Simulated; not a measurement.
# BaMg4Ge3, r2SCAN: a self-consistent calculation at fixed positions

Program: an electronic-structure code (development build), plane waves with its own PAW datasets. The cell is a slab in vacuum. It was generated, and needn't be a real material.

## Input

Lengths are in Å, energies in eV and positions fractional. Keys for the starting density, mixing and convergence are left out.

```yaml
crystal:
  lattice:
    - [9.93018, 0.0, 0.0]
    - [-0.413394, 4.760181, 0.0]
    - [0.0, 0.0, 16.072743]
  atoms:
    - { symbol: Ba, position: [0.946688, 0.999583, 0.060791] }
    - { symbol: Mg, position: [0.304874, 0.016553, 0.018781] }
    - { symbol: Mg, position: [0.196407, 0.493241, 0.14293] }
    - { symbol: Mg, position: [0.587867, 0.991033, 0.108533] }
    - { symbol: Mg, position: [0.483695, 0.507954, 0.235244] }
    - { symbol: Ge, position: [0.346603, 0.99715, 0.186519] }
    - { symbol: Ge, position: [0.959664, 0.500703, 0.227462] }
    - { symbol: Ge, position: [0.722756, 0.49542, 0.15278] }
kpoints:
  mp_grid: { grid: [2, 4, 1], shift: [0.0, 0.0, 0.0] }
magnetization:
  spin_polarized: false
scf:
  occupations: { method: fermi_dirac }
  lower_state_search: "off"
hamiltonian:
  pseudopotentials: { kind: paw }
  xc: r2scan
basis:
  ecutwfc: 500
```

## Result

- Free energy: -26575.8517 eV per cell, -3321.9815 eV per atom (its zero depends on the PAW datasets)
- Energy extrapolated to zero smearing: -26575.7736 eV per cell
- Valence electrons: 92
- k-points at the start of the run: 6
- Spin: not polarised

Electrons near each atom are the smooth valence density's integral over a sphere (radii in Å: Ba 1.40, Mg 1.40, Ge 1.40). The spheres may overlap, only waves up to 11 Å⁻¹ are summed, and the values aren't ionic charges.

| Atom | Electrons |
|---|---|
| Ba 1 | 7.34 |
| Mg 2 | 8.75 |
| Mg 3 | 8.83 |
| Mg 4 | 8.83 |
| Mg 5 | 8.74 |
| Ge 6 | 12.87 |
| Ge 7 | 12.62 |
| Ge 8 | 12.85 |

Long-wave Fourier components of the smooth valence density, as the integral over the cell of the density times exp(-iG·r), in electrons:

| h k l | d, Å | Re | Im |
|---|---|---|---|
| 0 0 1 | 16.073 | 48.4 | -66.1 |
| 1 0 0 | 9.893 | -6.27 | -5.54 |
| 1 0 1 | 8.425 | -4.23 | 0.96 |
| 1 0 -1 | 8.425 | -2.75 | -9.57 |
| 0 0 2 | 8.036 | -20.8 | -53.5 |
| 1 0 2 | 6.238 | 3.76 | 3.15 |
| 1 0 -2 | 6.238 | 1.34 | -8.71 |
| 0 0 3 | 5.358 | -31.8 | -0.05 |
| 2 0 0 | 4.947 | -1.52 | 11.0 |
| 0 1 0 | 4.760 | -5.80 | -0.42 |
| 2 0 1 | 4.728 | -1.36 | -1.02 |
| 2 0 -1 | 4.728 | -16.7 | 5.99 |
| 1 0 3 | 4.711 | 10.8 | -3.43 |
| 1 0 -3 | 4.711 | 2.10 | -5.89 |

This state isn't known to be the ground state.
